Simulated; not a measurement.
# Sr2WMgO6, r2SCAN: a self-consistent calculation at fixed positions

Program: an electronic-structure code (development build), plane waves with its own PAW datasets. The cell is a known structure type with other elements put in, at an estimated volume. It was generated, and needn't be a real material.

## Input

Lengths are in Å, energies in eV and positions fractional. Keys for the starting density, mixing and convergence are left out.

```yaml
crystal:
  lattice:
    - [-0.001468, 5.602767, 0.0]
    - [5.60143, 0.0, 0.0]
    - [2.800675, 2.79985, -3.985059]
  atoms:
    - { symbol: Sr, position: [0.25154, 0.7515, 0.4998] }
    - { symbol: Sr, position: [0.74846, 0.2485, 0.5002] }
    - { symbol: W, position: [0.0, 0.0, 0.0] }
    - { symbol: Mg, position: [0.5, 0.5, 0.0] }
    - { symbol: O, position: [0.23148, 0.2408, 0.50606] }
    - { symbol: O, position: [0.76852, 0.7592, 0.49394] }
    - { symbol: O, position: [0.2188, 0.25862, 0.01536] }
    - { symbol: O, position: [0.7812, 0.74138, 0.98464] }
    - { symbol: O, position: [0.26686, 0.77728, 0.0164] }
    - { symbol: O, position: [0.73314, 0.22272, 0.9836] }
kpoints:
  mp_grid: { grid: [4, 4, 5], shift: [0.0, 0.0, 0.5] }
magnetization:
  spin_polarized: false
scf:
  occupations: { method: fermi_dirac }
  lower_state_search: "off"
hamiltonian:
  pseudopotentials: { kind: paw }
  xc: r2scan
basis:
  ecutwfc: 500
```

## Result

- Free energy: -22859.5765 eV per cell, -2285.9576 eV per atom (its zero depends on the PAW datasets)
- Energy extrapolated to zero smearing: -22859.5765 eV per cell
- Valence electrons: 80
- k-points at the start of the run: 42
- Spin: not polarised

Electrons near each atom are the smooth valence density's integral over a sphere (radii in Å: Sr 1.40, W 1.40, Mg 1.40, O 0.95). The spheres may overlap, only waves up to 11 Å⁻¹ are summed, and the values aren't ionic charges.

| Atom | Electrons |
|---|---|
| Sr 1 | 8.02 |
| Sr 2 | 8.02 |
| W 3 | 13.14 |
| Mg 4 | 9.98 |
| O 5 | 5.77 |
| O 6 | 5.77 |
| O 7 | 5.77 |
| O 8 | 5.77 |
| O 9 | 5.78 |
| O 10 | 5.78 |

Long-wave Fourier components of the smooth valence density, as the integral over the cell of the density times exp(-iG·r), in electrons:

| h k l | d, Å | Re | Im |
|---|---|---|---|
| 1 0 0 | 4.584 | 3.80 | 0.00 |
| 0 1 1 | 4.583 | 2.68 | 0.00 |
| 1 0 1 | 4.583 | -0.24 | 0.00 |
| 0 1 0 | 4.582 | 3.72 | 0.00 |
| 0 0 1 | 3.985 | 15.2 | 0.00 |
| 1 -1 0 | 3.962 | 14.9 | 0.00 |
| 1 1 1 | 3.961 | 14.4 | 0.00 |
| 1 -1 -1 | 2.810 | 12.9 | 0.00 |
| 1 1 0 | 2.809 | 13.2 | 0.00 |
| 1 -1 1 | 2.809 | 13.2 | 0.00 |
| 1 1 2 | 2.809 | 12.3 | 0.00 |
| 2 0 1 | 2.801 | 13.9 | 0.00 |
| 0 2 1 | 2.801 | 14.3 | 0.00 |
| 0 1 2 | 2.401 | -0.23 | 0.00 |

This state isn't known to be the ground state.
